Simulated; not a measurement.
# Ge4Rh4Lu4, PBE: a self-consistent calculation at fixed positions

Program: an electronic-structure code (development build), plane waves with its own PAW datasets. The cell is strained, with displaced atoms. It was generated, and needn't be a real material.

## Input

Lengths are in Å, energies in eV and positions fractional. Keys for the starting density, mixing and convergence are left out.

```yaml
crystal:
  lattice:
    - [6.587988, -0.075799, 0.097688]
    - [-0.047442, 4.267713, 0.034148]
    - [0.108667, 0.060691, 7.466575]
  atoms:
    - { symbol: Ge, position: [0.797385, 0.238067, 0.606898] }
    - { symbol: Ge, position: [0.735516, 0.752726, 0.101616] }
    - { symbol: Ge, position: [0.284664, 0.265051, 0.905734] }
    - { symbol: Ge, position: [0.237378, 0.755089, 0.385723] }
    - { symbol: Rh, position: [0.138002, 0.235633, 0.562928] }
    - { symbol: Rh, position: [0.366841, 0.765339, 0.071831] }
    - { symbol: Rh, position: [0.64935, 0.248689, 0.932532] }
    - { symbol: Rh, position: [0.855842, 0.741006, 0.437941] }
    - { symbol: Lu, position: [0.506934, 0.266839, 0.317172] }
    - { symbol: Lu, position: [0.004811, 0.706914, 0.809287] }
    - { symbol: Lu, position: [0.005149, 0.229366, 0.202921] }
    - { symbol: Lu, position: [0.451926, 0.778713, 0.683649] }
kpoints:
  mp_grid: { grid: [3, 4, 3], shift: [0.0, 0.0, 0.5] }
magnetization:
  spin_polarized: false
scf:
  occupations: { method: fermi_dirac }
  lower_state_search: "off"
hamiltonian:
  pseudopotentials: { kind: paw }
  xc: pbe
basis:
  ecutwfc: 420
```

## Result

- Free energy: -101731.2868 eV per cell, -8477.6072 eV per atom (its zero depends on the PAW datasets)
- Energy extrapolated to zero smearing: -101731.1978 eV per cell
- Valence electrons: 224
- k-points at the start of the run: 19
- Spin: not polarised

Electrons near each atom are the smooth valence density's integral over a sphere (radii in Å: Ge 1.40, Rh 1.40, Lu 1.40). The spheres may overlap, only waves up to 11 Å⁻¹ are summed, and the values aren't ionic charges.

| Atom | Electrons |
|---|---|
| Ge 1 | 13.46 |
| Ge 2 | 13.31 |
| Ge 3 | 13.35 |
| Ge 4 | 13.42 |
| Rh 5 | 16.57 |
| Rh 6 | 16.50 |
| Rh 7 | 16.43 |
| Rh 8 | 16.46 |
| Lu 9 | 22.96 |
| Lu 10 | 23.02 |
| Lu 11 | 22.99 |
| Lu 12 | 23.01 |

Long-wave Fourier components of the smooth valence density, as the integral over the cell of the density times exp(-iG·r), in electrons:

| h k l | d, Å | Re | Im |
|---|---|---|---|
| 0 0 1 | 7.463 | -3.00 | -1.81 |
| 1 0 0 | 6.585 | 1.92 | -6.11 |
| 1 0 1 | 5.012 | -4.14 | 4.27 |
| 1 0 -1 | 4.867 | -12.7 | 0.31 |
| 0 1 0 | 4.266 | 0.90 | -0.70 |
| 0 0 2 | 3.732 | -10.9 | 1.80 |
| 0 1 1 | 3.731 | -26.2 | -1.23 |
| 0 1 -1 | 3.678 | 21.0 | 3.46 |
| 1 -1 0 | 3.619 | -10.1 | 0.13 |
| 1 1 0 | 3.544 | 2.13 | -3.36 |
| 2 0 0 | 3.292 | 22.0 | 13.3 |
| 1 0 2 | 3.289 | 3.64 | 3.93 |
| 1 -1 1 | 3.259 | 0.53 | -17.0 |
| 1 -1 -1 | 3.253 | -0.78 | 14.1 |

This state isn't known to be the ground state.
